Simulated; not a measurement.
# SbTe4Sn, PBE: a self-consistent calculation at fixed positions

Program: an electronic-structure code (development build), plane waves with its own PAW datasets. The cell is a crystal's, with a point defect. It was generated, and needn't be a real material.

## Input

Lengths are in Å, energies in eV and positions fractional. Keys for the starting density, mixing and convergence are left out.

```yaml
crystal:
  lattice:
    - [4.405273, 0.065444, -0.135868]
    - [-2.14596, 3.538551, 0.069244]
    - [-2.621927, 1.16258, 13.782456]
  atoms:
    - { symbol: Sb, position: [0.601759, 0.479591, 0.710371] }
    - { symbol: Te, position: [0.188568, 0.849747, 0.441262] }
    - { symbol: Te, position: [0.811357, 0.221357, 0.570664] }
    - { symbol: Sn, position: [0.131676, 0.971268, 0.017093] }
    - { symbol: Te, position: [0.263647, 0.695182, 0.870903] }
    - { symbol: Te, position: [0.723352, 0.28044, 0.136311] }
kpoints:
  mp_grid: { grid: [5, 5, 2], shift: [0.0, 0.0, 0.5] }
magnetization:
  spin_polarized: false
scf:
  occupations: { method: fermi_dirac }
  lower_state_search: "off"
hamiltonian:
  pseudopotentials: { kind: paw }
  xc: pbe
basis:
  ecutwfc: 420
```

## Result

- Free energy: -40427.5262 eV per cell, -6737.9210 eV per atom (its zero depends on the PAW datasets)
- Energy extrapolated to zero smearing: -40427.4517 eV per cell
- Valence electrons: 93
- k-points at the start of the run: 25
- Spin: not polarised

Electrons near each atom are the smooth valence density's integral over a sphere (radii in Å: Sb 1.40, Te 1.40, Sn 1.40). The spheres may overlap, only waves up to 11 Å⁻¹ are summed, and the values aren't ionic charges.

| Atom | Electrons |
|---|---|
| Sb 1 | 12.93 |
| Te 2 | 14.04 |
| Te 3 | 14.04 |
| Sn 4 | 12.23 |
| Te 5 | 14.04 |
| Te 6 | 14.12 |

Long-wave Fourier components of the smooth valence density, as its integral over the cell times exp(-iG·r), in electrons:

| h k l | d, Å | Re | Im |
|---|---|---|---|
| 0 0 1 | 13.694 | 2.27 | 13.2 |
| 0 0 2 | 6.847 | 17.0 | -10.2 |
| 0 0 3 | 4.565 | -10.3 | -9.61 |
| 1 0 -1 | 3.769 | -2.50 | -0.78 |
| 1 0 0 | 3.762 | 3.69 | -0.99 |
| 1 -1 -1 | 3.697 | 9.28 | -7.49 |
| 1 -1 0 | 3.602 | -22.3 | -17.5 |
| 0 1 0 | 3.556 | 1.75 | -1.92 |
| 1 -1 -2 | 3.537 | -6.65 | -3.12 |
| 0 1 1 | 3.519 | -6.08 | -9.67 |
| 1 0 -2 | 3.518 | -17.7 | -16.8 |
| 1 0 1 | 3.501 | 0.41 | -15.5 |
| 0 0 4 | 3.424 | -8.01 | 6.52 |
| 0 1 -1 | 3.370 | 6.04 | 15.8 |

This state isn't known to be the ground state.
